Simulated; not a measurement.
# Ca4Co2Sn2S8, r2SCAN: a self-consistent calculation at fixed positions

Program: an electronic-structure code (development build), plane waves with its own PAW datasets. The cell is a known structure type with other elements put in, then strained and with its atoms displaced. It was generated, and needn't be a real material.

## Input

Lengths are in Å, energies in eV and positions fractional. Keys for the starting density, mixing and convergence are left out.

```yaml
crystal:
  lattice:
    - [6.909449, -0.120347, 0.018584]
    - [-0.127466, 7.158916, 0.083704]
    - [0.025071, 0.098897, 8.251227]
  atoms:
    - { symbol: Ca, position: [0.310293, 0.166823, 0.451883] }
    - { symbol: Ca, position: [0.809233, 0.851228, 0.958559] }
    - { symbol: Ca, position: [0.322437, 0.681623, 0.22477] }
    - { symbol: Ca, position: [0.822992, 0.335453, 0.695366] }
    - { symbol: Co, position: [0.779745, 0.304727, 0.204531] }
    - { symbol: Co, position: [0.280779, 0.656495, 0.675172] }
    - { symbol: Sn, position: [0.309038, 0.175416, 0.95793] }
    - { symbol: Sn, position: [0.807675, 0.843526, 0.428369] }
    - { symbol: S, position: [0.410688, 0.320166, 0.187911] }
    - { symbol: S, position: [0.931521, 0.670968, 0.698546] }
    - { symbol: S, position: [0.90863, 0.186995, 0.967788] }
    - { symbol: S, position: [0.430165, 0.812093, 0.484032] }
    - { symbol: S, position: [0.453666, 0.825993, 0.945491] }
    - { symbol: S, position: [0.913127, 0.142514, 0.453312] }
    - { symbol: S, position: [0.432845, 0.361158, 0.699759] }
    - { symbol: S, position: [0.949502, 0.68116, 0.195105] }
kpoints:
  mp_grid: { grid: [3, 3, 3], shift: [0.5, 0.5, 0.0] }
magnetization:
  spin_polarized: false
scf:
  occupations: { method: fermi_dirac, width: 0.0657 }
  lower_state_search: "off"
hamiltonian:
  pseudopotentials: { kind: paw }
  xc: r2scan
basis:
  ecutwfc: 500
```

## Result

- Free energy: -36885.5510 eV per cell, -2305.3469 eV per atom (its zero depends on the PAW datasets)
- Energy extrapolated to zero smearing: -36885.4168 eV per cell
- Valence electrons: 150
- k-points at the start of the run: 14
- Spin: not polarised

Electrons near each atom are the smooth valence density's integral over a sphere (radii in Å: Ca 1.40, Co 1.39, Sn 1.40, S 1.32). The spheres may overlap, only waves up to 11 Å⁻¹ are summed, and the values aren't ionic charges.

| Atom | Electrons |
|---|---|
| Ca 1 | 8.55 |
| Ca 2 | 8.74 |
| Ca 3 | 8.63 |
| Ca 4 | 8.65 |
| Co 5 | 16.15 |
| Co 6 | 16.44 |
| Sn 7 | 12.22 |
| Sn 8 | 12.31 |
| S 9 | 5.55 |
| S 10 | 5.40 |
| S 11 | 5.44 |
| S 12 | 5.53 |
| S 13 | 5.35 |
| S 14 | 5.56 |
| S 15 | 5.39 |
| S 16 | 5.41 |

Long-wave Fourier components of the smooth valence density, as its integral over the cell times exp(-iG·r), in electrons:

| h k l | d, Å | Re | Im |
|---|---|---|---|
| 0 0 1 | 8.249 | -2.99 | -3.01 |
| 0 1 0 | 7.154 | -0.99 | -1.27 |
| 1 0 0 | 6.906 | -0.62 | 0.83 |
| 0 1 1 | 5.470 | -7.30 | -19.3 |
| 0 1 -1 | 5.342 | 13.0 | -7.71 |
| 1 0 1 | 5.312 | 15.3 | 0.48 |
| 1 0 -1 | 5.279 | -18.4 | 4.23 |
| 1 -1 0 | 5.059 | -7.45 | 5.76 |
| 1 1 0 | 4.883 | 11.0 | 6.50 |
| 1 -1 -1 | 4.336 | 6.57 | -6.50 |
| 1 -1 1 | 4.289 | -3.41 | -6.88 |
| 1 1 1 | 4.241 | -8.68 | -6.48 |
| 1 1 -1 | 4.165 | -2.84 | -2.33 |
| 0 0 2 | 4.125 | -4.03 | -8.50 |

This state isn't known to be the ground state.
